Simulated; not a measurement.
# Si2SmAg2, r2SCAN: a self-consistent calculation at fixed positions

Program: an electronic-structure code (development build), plane waves with its own PAW datasets. The cell is strained, with displaced atoms. It was generated, and needn't be a real material.

## Input

Lengths are in Å, energies in eV and positions fractional. Keys for the starting density, mixing and convergence are left out.

```yaml
crystal:
  lattice:
    - [-0.057681, 4.005155, -0.01508]
    - [4.213675, -0.057681, -0.041554]
    - [2.131272, 1.99307, -5.40293]
  atoms:
    - { symbol: Si, position: [0.409811, 0.389907, 0.229018] }
    - { symbol: Si, position: [0.637584, 0.616591, 0.728731] }
    - { symbol: Sm, position: [0.913668, 0.107208, 0.999053] }
    - { symbol: Ag, position: [0.696226, 0.205868, 0.528079] }
    - { symbol: Ag, position: [0.226457, 0.794651, 0.528998] }
kpoints:
  mp_grid: { grid: [5, 5, 4], shift: [0.5, 0.0, 0.5] }
magnetization:
  spin_polarized: true
scf:
  occupations: { method: fermi_dirac }
hamiltonian:
  pseudopotentials: { kind: paw }
  xc: r2scan
basis:
  ecutwfc: 500
```

## Result

- Free energy: -24743.6448 eV per cell, -4948.7290 eV per atom (its zero depends on the PAW datasets)
- Energy extrapolated to zero smearing: -24743.5897 eV per cell
- Valence electrons: 62
- k-points at the start of the run: 50
- Spin: collinear
- Total spin moment of the cell: about 5.5 μB

Electrons near each atom are the smooth valence density's integral over a sphere (radii in Å: Si 1.40, Sm 1.40, Ag 1.40). The spheres may overlap, only waves up to 11 Å⁻¹ are summed, and the values aren't ionic charges. The spin moments are the program's own, from other spheres that don't overlap.

| Atom | Electrons | Spin moment, μB |
|---|---|---|
| Si 1 | 3.51 | -0.01 |
| Si 2 | 3.98 | -0.02 |
| Sm 3 | 13.83 | 5.38 |
| Ag 4 | 18.58 | -0.01 |
| Ag 5 | 18.62 | -0.01 |

Long-wave Fourier components of the smooth valence density, as the integral over the cell of the density times exp(-iG·r), in electrons:

| h k l | d, Å | Re | Im |
|---|---|---|---|
| 0 0 1 | 5.374 | -19.7 | 5.98 |
| 0 1 1 | 3.948 | -2.15 | -5.59 |
| 0 1 0 | 3.895 | 13.6 | -6.73 |
| 1 0 1 | 3.762 | 9.40 | 5.74 |
| 1 0 0 | 3.743 | 3.61 | 5.19 |
| 1 -1 0 | 2.944 | -18.8 | 1.68 |
| 1 1 1 | 2.862 | -12.6 | -2.52 |
| 0 1 2 | 2.756 | 13.7 | -6.96 |
| 0 1 -1 | 2.702 | 0.79 | -6.19 |
| 0 0 2 | 2.687 | 27.8 | -8.45 |
| 1 0 2 | 2.680 | 5.35 | 4.48 |
| 1 0 -1 | 2.659 | 9.36 | 4.52 |
| 1 -1 -1 | 2.591 | 22.6 | 15.9 |
| 1 -1 1 | 2.573 | 24.3 | 8.28 |

This state isn't known to be the ground state. An open f shell has many self-consistent states, and a run often ends in a higher one.
